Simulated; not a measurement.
# H2Dy2, PBE +U: a self-consistent calculation at fixed positions

Program: an electronic-structure code (development build), plane waves with its own PAW datasets. The cell is a known structure type with other elements put in, at an estimated volume. It was generated, and needn't be a real material.

## Input

Lengths are in Å, energies in eV and positions fractional. Keys for the starting density, mixing and convergence are left out.

```yaml
crystal:
  lattice:
    - [0.0, 4.97417456, 4.97417456]
    - [2.48708728, 0.0, 2.48708728]
    - [2.48708728, 2.48708728, 0.0]
  atoms:
    - { symbol: H, position: [0.0, 0.0, 0.0] }
    - { symbol: H, position: [0.5, 0.0, 0.0] }
    - { symbol: Dy, position: [0.25, 0.5, 0.5], spin: 5.0 }
    - { symbol: Dy, position: [0.75, 0.5, 0.5], spin: -5.0 }
kpoints:
  mp_grid: { grid: [3, 6, 6], shift: [0.5, 0.0, 0.0] }
magnetization:
  spin_polarized: true
scf:
  occupations: { method: fermi_dirac }
hamiltonian:
  pseudopotentials: { kind: paw }
  xc: pbe
  hubbard:
    projectors: all-electron-ortho-atomic
    sites: [{ species: Dy, l: f, u_eff: 2.1 }]
basis:
  ecutwfc: 420
```

## Result

- Free energy: -21243.1779 eV per cell, -5310.7945 eV per atom (its zero depends on the PAW datasets)
- Energy extrapolated to zero smearing: -21243.1028 eV per cell
- Valence electrons: 42
- k-points at the start of the run: 56 (the crystal's symmetry wasn't imposed)
- Spin: collinear
- Total spin moment of the cell: about 0.0 μB

Electrons near each atom are the smooth valence density's integral over a sphere (radii in Å: H 0.66, Dy 1.40). The spheres may overlap, only waves up to 11 Å⁻¹ are summed, and the values aren't ionic charges. The spin moments are the program's own, from other spheres that don't overlap.

| Atom | Electrons | Spin moment, μB |
|---|---|---|
| H 1 | 0.63 | 0.00 |
| H 2 | 0.63 | 0.00 |
| Dy 3 | 17.88 | 4.70 |
| Dy 4 | 17.89 | -4.70 |

Long-wave Fourier components of the smooth valence density, as its integral over the cell times exp(-iG·r), in electrons:

| h k l | d, Å | Re | Im |
|---|---|---|---|
| 0 0 1 | 2.872 | -23.0 | 0.00 |
| 0 1 0 | 2.872 | -23.0 | 0.00 |
| 2 0 0 | 2.872 | -23.0 | 0.00 |
| 2 1 1 | 2.872 | -23.0 | 0.00 |
| 0 1 1 | 2.487 | 22.8 | 0.00 |
| 2 0 1 | 2.487 | 22.8 | 0.00 |
| 2 1 0 | 2.487 | 22.8 | 0.00 |
| 0 1 -1 | 1.759 | 15.1 | 0.00 |
| 2 0 -1 | 1.759 | 15.1 | 0.00 |
| 2 1 2 | 1.759 | 15.1 | 0.00 |
| 2 2 1 | 1.759 | 15.2 | 0.00 |
| 2 -1 0 | 1.759 | 15.2 | 0.00 |
| 4 1 1 | 1.759 | 15.2 | 0.00 |
| 0 1 2 | 1.500 | -10.4 | 0.00 |

This state isn't known to be the ground state. An open f shell has many self-consistent states, and a run often ends in a higher one.
